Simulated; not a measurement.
# Sb3Y, PBE0 with spin-orbit coupling: a self-consistent calculation at fixed positions

Program: an electronic-structure code (development build), plane waves with its own PAW datasets. The cell is a known structure type with other elements put in, then strained and with its atoms displaced. It was generated, and needn't be a real material.

## Input

Lengths are in Å, energies in eV and positions fractional. Keys for the starting density, mixing and convergence are left out.

```yaml
crystal:
  lattice:
    - [4.740131, -0.0318, -0.040236]
    - [-0.0318, 4.871628, 0.051549]
    - [-0.040236, 0.051549, 4.69091]
  atoms:
    - { symbol: Sb, position: [0.0558, 0.488211, 0.502471] }
    - { symbol: Sb, position: [0.550021, 0.98804, 0.488059] }
    - { symbol: Sb, position: [0.570609, 0.562104, 0.013901] }
    - { symbol: "Y", position: [0.98907, 0.021084, 0.00167] }
kpoints:
  mp_grid: { grid: [2, 2, 2], shift: [0, 0, 0] }
magnetization:
  noncollinear: true
  spin_orbit: true
scf:
  occupations: { method: fermi_dirac, width: 0.0286 }
hamiltonian:
  pseudopotentials: { kind: paw_fr }
  xc: pbe0
basis:
  ecutwfc: 420
```

## Result

The hybrid ran on the mesh above. Its free energy and density were then corrected to a 4×4×4 mesh, by adding the change that a PBE run showed between the two meshes.

- Free energy: -23309.0334 eV per cell, -5827.2584 eV per atom (its zero depends on the PAW datasets)
- Valence electrons: 56
- k-points at the start of the run: 8
- Spin: spinor wavefunctions, with every site's spin moment under 0.01 μB

Electrons near each atom are the smooth valence density's integral over a sphere (radii in Å: Sb 1.40, Y 1.40). The spheres may overlap, only waves up to 11 Å⁻¹ are summed, and the values aren't ionic charges.

| Atom | Electrons |
|---|---|
| Sb 1 | 13.05 |
| Sb 2 | 13.05 |
| Sb 3 | 13.09 |
| Y 4 | 8.79 |

Long-wave Fourier components of the smooth valence density, as its integral over the cell times exp(-iG·r), in electrons:

| h k l | d, Å | Re | Im |
|---|---|---|---|
| 0 1 0 | 4.870 | -3.27 | 3.50 |
| 1 0 0 | 4.739 | -3.07 | 5.24 |
| 0 0 1 | 4.690 | -4.06 | -1.80 |
| 1 -1 0 | 3.419 | -2.43 | 8.49 |
| 0 1 1 | 3.415 | -2.79 | 2.77 |
| 1 1 0 | 3.375 | -6.48 | -2.48 |
| 1 0 -1 | 3.362 | -3.56 | 3.47 |
| 0 1 -1 | 3.343 | -3.57 | 3.06 |
| 1 0 1 | 3.306 | -2.29 | 6.43 |
| 1 -1 -1 | 2.799 | 28.1 | -5.72 |
| 1 1 1 | 2.743 | 25.4 | -10.5 |
| 1 1 -1 | 2.736 | 26.2 | -10.4 |
| 1 -1 1 | 2.728 | 27.7 | -6.21 |
| 0 2 0 | 2.435 | 23.4 | -3.97 |

This state isn't known to be the ground state.
